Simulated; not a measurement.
# Mn2Se2, PBE +U: a self-consistent calculation at fixed positions

Program: an electronic-structure code (development build), plane waves with its own PAW datasets. The cell matches entry 1010116 of the Crystallography Open Database, at 1.000 times its volume per atom.

## Input

Lengths are in Å, energies in eV and positions fractional. Keys for the starting density, mixing and convergence are left out.

```yaml
crystal:
  lattice:
    - [2.720381, 2.720381, 5.440762]
    - [5.440762, 2.720381, 2.720381]
    - [2.720381, 5.440762, 2.720381]
  atoms:
    - { symbol: Mn, position: [0.0, 0.0, 0.0], spin: 4.5 }
    - { symbol: Mn, position: [0.5, 0.5, 0.5], spin: -4.5 }
    - { symbol: Se, position: [0.25, 0.25, 0.25] }
    - { symbol: Se, position: [0.75, 0.75, 0.75] }
kpoints:
  mp_grid: { grid: [6, 6, 6], shift: [0.5, 0.5, 0.5] }
magnetization:
  spin_polarized: true
scf:
  occupations: { method: fermi_dirac }
hamiltonian:
  pseudopotentials: { kind: paw }
  xc: pbe
  hubbard:
    projectors: all-electron-ortho-atomic
    sites:
      - { species: Mn, l: d, u_eff: 3.26 }
      - { species: Se, l: p, u_eff: 0.0 }
    v: [{ species: [Mn, Se], l: [d, p], v: 0.25, r_cut: 3.264 }]
basis:
  ecutwfc: 420
```

## Result

- Free energy: -18736.1004 eV per cell, -4684.0251 eV per atom (its zero depends on the PAW datasets)
- Energy extrapolated to zero smearing: -18736.1004 eV per cell
- Valence electrons: 62
- k-points at the start of the run: 28
- Spin: collinear
- Total spin moment of the cell: about 0.0 μB

Electrons near each atom are the smooth valence density's integral over a sphere (radii in Å: Mn 1.40, Se 1.40). The spheres may overlap, only waves up to 11 Å⁻¹ are summed, and the values aren't ionic charges. The spin moments are the program's own, from other spheres that don't overlap.

| Atom | Electrons | Spin moment, μB |
|---|---|---|
| Mn 1 | 13.89 | 4.42 |
| Mn 2 | 13.89 | -4.42 |
| Se 3 | 15.17 | 0.00 |
| Se 4 | 15.17 | 0.00 |

Long-wave Fourier components of the smooth valence density, as its integral over the cell times exp(-iG·r), in electrons:

| h k l | d, Å | Re | Im |
|---|---|---|---|
| 2 2 2 | 3.141 | -1.38 | 0.00 |
| 0 1 1 | 3.141 | -1.39 | 0.00 |
| 1 0 1 | 3.141 | -1.39 | 0.00 |
| 1 1 0 | 3.141 | -1.39 | 0.00 |
| 1 1 2 | 2.720 | 39.8 | 0.00 |
| 1 2 1 | 2.720 | 39.8 | 0.00 |
| 2 1 1 | 2.720 | 39.8 | 0.00 |
| 1 0 -1 | 1.924 | 29.5 | 0.00 |
| 0 1 -1 | 1.924 | 29.5 | 0.00 |
| 1 -1 0 | 1.924 | 29.5 | 0.00 |
| 2 3 3 | 1.924 | 29.5 | 0.00 |
| 3 2 3 | 1.924 | 29.5 | 0.00 |
| 3 3 2 | 1.924 | 29.5 | 0.00 |
| 0 0 2 | 1.641 | -0.35 | 0.00 |

This state isn't known to be the ground state.
